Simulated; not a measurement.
# Co5Tb, r2SCAN: a self-consistent calculation at fixed positions

Program: an electronic-structure code (development build), plane waves with its own PAW datasets. The cell matches entry 1524504 of the Crystallography Open Database, at 1.008 times its volume per atom.

## Input

Lengths are in Å, energies in eV and positions fractional. Keys for the starting density, mixing and convergence are left out.

```yaml
crystal:
  lattice:
    - [4.9592925, 0.0, 0.0]
    - [-2.47964625, 4.29487562, 0.0]
    - [0.0, 0.0, 3.99189463]
  atoms:
    - { symbol: Co, position: [0.3333, 0.6667, 0.0], spin: 3.0 }
    - { symbol: Co, position: [0.6666, 0.3333, 0.0], spin: -3.0 }
    - { symbol: Co, position: [0.5, 0.0, 0.5], spin: 3.0 }
    - { symbol: Co, position: [0.5, 0.5, 0.5], spin: -3.0 }
    - { symbol: Co, position: [0.0, 0.5, 0.5], spin: 3.0 }
    - { symbol: Tb, position: [0.0, 0.0, 0.0], spin: -6.0 }
kpoints:
  mp_grid: { grid: [4, 4, 5], shift: [0.0, 0.0, 0.0] }
magnetization:
  spin_polarized: true
scf:
  occupations: { method: cold, width: 0.0705 }
hamiltonian:
  pseudopotentials: { kind: paw }
  xc: r2scan
basis:
  ecutwfc: 500
```

## Result

- Free energy: -35615.1669 eV per cell, -5935.8611 eV per atom (its zero depends on the PAW datasets)
- Energy extrapolated to zero smearing: -35615.1675 eV per cell
- Valence electrons: 104
- k-points at the start of the run: 30
- Spin: collinear
- Total spin moment of the cell: about 1.7 μB

Electrons near each atom are the smooth valence density's integral over a sphere (radii in Å: Co 1.39, Tb 1.40). The spheres may overlap, only waves up to 11 Å⁻¹ are summed, and the values aren't ionic charges. The spin moments are the program's own, from other spheres that don't overlap.

| Atom | Electrons | Spin moment, μB |
|---|---|---|
| Co 1 | 16.86 | 1.84 |
| Co 2 | 16.86 | 1.84 |
| Co 3 | 16.85 | 1.85 |
| Co 4 | 16.84 | 1.87 |
| Co 5 | 16.84 | 1.87 |
| Tb 6 | 16.78 | -6.30 |

Long-wave Fourier components of the smooth valence density, as its integral over the cell times exp(-iG·r), in electrons:

| h k l | d, Å | Re | Im |
|---|---|---|---|
| 0 1 0 | 4.295 | -14.7 | 0.00 |
| 1 0 0 | 4.295 | -14.7 | 0.00 |
| 1 -1 0 | 4.295 | -14.7 | 0.00 |
| 0 0 1 | 3.992 | -0.27 | 0.00 |
| 0 1 1 | 2.924 | 11.3 | 0.00 |
| 0 1 -1 | 2.924 | 11.3 | 0.00 |
| 1 0 1 | 2.924 | 11.3 | 0.00 |
| 1 0 -1 | 2.924 | 11.3 | 0.00 |
| 1 -1 1 | 2.924 | 11.3 | 0.00 |
| 1 -1 -1 | 2.924 | 11.3 | 0.00 |
| 1 1 0 | 2.480 | 20.9 | 0.01 |
| 1 -2 0 | 2.480 | 20.9 | 0.01 |
| 2 -1 0 | 2.480 | 21.0 | 0.01 |
| 0 2 0 | 2.147 | 28.4 | 0.00 |

This state isn't known to be the ground state. An open f shell has many self-consistent states, and a run often ends in a higher one.
